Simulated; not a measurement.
# Tl3AsS3, revPBE: a self-consistent calculation at fixed positions

Program: an electronic-structure code (development build), plane waves with its own PAW datasets. The cell is a slab in vacuum. It was generated, and needn't be a real material.

## Input

Lengths are in Å, energies in eV and positions fractional. Keys for the starting density, mixing and convergence are left out.

```yaml
crystal:
  lattice:
    - [6.082376, 0.0, 0.0]
    - [-1.701202, 5.791818, 0.0]
    - [0.0, 0.0, 12.934385]
  atoms:
    - { symbol: Tl, position: [0.868192, 0.860318, 0.153608] }
    - { symbol: Tl, position: [0.329929, 0.737838, 0.311381] }
    - { symbol: Tl, position: [0.702627, 0.3187, 0.314294] }
    - { symbol: As, position: [0.370601, 0.377651, 0.079931] }
    - { symbol: S, position: [0.120544, 0.11989, 0.338486] }
    - { symbol: S, position: [0.982534, 0.3648, 0.078411] }
    - { symbol: S, position: [0.351301, 0.992495, 0.0709] }
kpoints:
  mp_grid: { grid: [3, 3, 1], shift: [0.5, 0.5, 0.0] }
magnetization:
  spin_polarized: false
scf:
  occupations: { method: fermi_dirac, width: 0.0485 }
  lower_state_search: "off"
hamiltonian:
  pseudopotentials: { kind: paw }
  xc: revpbe
basis:
  ecutwfc: 420
```

## Result

- Free energy: -41938.6640 eV per cell, -5991.2377 eV per atom (its zero depends on the PAW datasets)
- Energy extrapolated to zero smearing: -41938.6594 eV per cell
- Valence electrons: 72
- k-points at the start of the run: 5
- Spin: not polarised

Electrons near each atom are the smooth valence density's integral over a sphere (radii in Å: Tl 1.40, As 1.40, S 1.32). The spheres may overlap, only waves up to 11 Å⁻¹ are summed, and the values aren't ionic charges.

| Atom | Electrons |
|---|---|
| Tl 1 | 11.17 |
| Tl 2 | 11.13 |
| Tl 3 | 11.12 |
| As 4 | 13.78 |
| S 5 | 5.09 |
| S 6 | 5.13 |
| S 7 | 5.16 |

Long-wave Fourier components of the smooth valence density, as its integral over the cell times exp(-iG·r), in electrons:

| h k l | d, Å | Re | Im |
|---|---|---|---|
| 0 0 1 | 12.934 | 17.6 | -50.3 |
| 0 0 2 | 6.467 | -8.50 | -9.58 |
| 1 0 0 | 5.836 | -4.30 | -7.71 |
| 0 1 0 | 5.792 | -2.44 | -6.86 |
| 1 0 1 | 5.319 | -2.74 | -3.52 |
| 1 0 -1 | 5.319 | 0.76 | -7.31 |
| 0 1 1 | 5.286 | -3.94 | -4.39 |
| 0 1 -1 | 5.286 | -1.51 | -4.75 |
| 1 -1 0 | 4.851 | 5.39 | -1.55 |
| 1 -1 1 | 4.542 | 13.0 | -0.72 |
| 1 -1 -1 | 4.542 | 15.4 | 1.33 |
| 1 0 2 | 4.333 | -3.26 | -10.7 |
| 1 0 -2 | 4.333 | -0.85 | -5.16 |
| 0 1 2 | 4.314 | -4.15 | -7.84 |

This state isn't known to be the ground state.
